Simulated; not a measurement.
# ScSi3, a composed functional: a self-consistent calculation at fixed positions

Program: an electronic-structure code (development build), plane waves with its own PAW datasets. The cell is a known structure type with other elements put in, at an estimated volume. It was generated, and needn't be a real material.

## Input

Lengths are in Å, energies in eV and positions fractional. Keys for the starting density, mixing and convergence are left out.

```yaml
crystal:
  lattice:
    - [4.032152, 0.0, 0.0]
    - [0.0, 4.032152, 0.0]
    - [0.0, 0.0, 4.032152]
  atoms:
    - { symbol: Sc, position: [0.0, 0.0, 0.0] }
    - { symbol: Si, position: [0.0, 0.5, 0.5] }
    - { symbol: Si, position: [0.5, 0.0, 0.5] }
    - { symbol: Si, position: [0.5, 0.5, 0.0] }
kpoints:
  mp_grid: { grid: [5, 5, 5], shift: [0.5, 0.5, 0.5] }
magnetization:
  spin_polarized: false
scf:
  occupations: { method: gaussian, width: 0.0445 }
  lower_state_search: "off"
hamiltonian:
  pseudopotentials: { kind: paw }
  xc:
    exchange: { pbe: { weight: 1.0, kappa: 0.59, mu: 0.1495 } }
    correlation: pbe
basis:
  ecutwfc: 420
```

## Result

- Free energy: -3984.1835 eV per cell, -996.0459 eV per atom (its zero depends on the PAW datasets)
- Energy extrapolated to zero smearing: -3984.1816 eV per cell
- Valence electrons: 23
- k-points at the start of the run: 10
- Spin: not polarised

Electrons near each atom are the smooth valence density's integral over a sphere (radii in Å: Sc 1.40, Si 1.40). The spheres may overlap, only waves up to 11 Å⁻¹ are summed, and the values aren't ionic charges.

| Atom | Electrons |
|---|---|
| Sc 1 | 9.75 |
| Si 2 | 3.25 |
| Si 3 | 3.25 |
| Si 4 | 3.25 |

Long-wave Fourier components of the smooth valence density, as its integral over the cell times exp(-iG·r), in electrons:

| h k l | d, Å | Re | Im |
|---|---|---|---|
| 0 0 1 | 4.032 | 5.89 | 0.00 |
| 0 1 0 | 4.032 | 5.89 | 0.00 |
| 1 0 0 | 4.032 | 5.89 | 0.00 |
| 0 1 1 | 2.851 | 5.13 | 0.00 |
| 0 1 -1 | 2.851 | 5.13 | 0.00 |
| 1 0 1 | 2.851 | 5.13 | 0.00 |
| 1 0 -1 | 2.851 | 5.13 | 0.00 |
| 1 1 0 | 2.851 | 5.13 | 0.00 |
| 1 -1 0 | 2.851 | 5.13 | 0.00 |
| 1 1 1 | 2.328 | 5.82 | 0.00 |
| 1 1 -1 | 2.328 | 5.82 | 0.00 |
| 1 -1 1 | 2.328 | 5.82 | 0.00 |
| 1 -1 -1 | 2.328 | 5.82 | 0.00 |
| 0 0 2 | 2.016 | 4.12 | 0.00 |

This state isn't known to be the ground state.
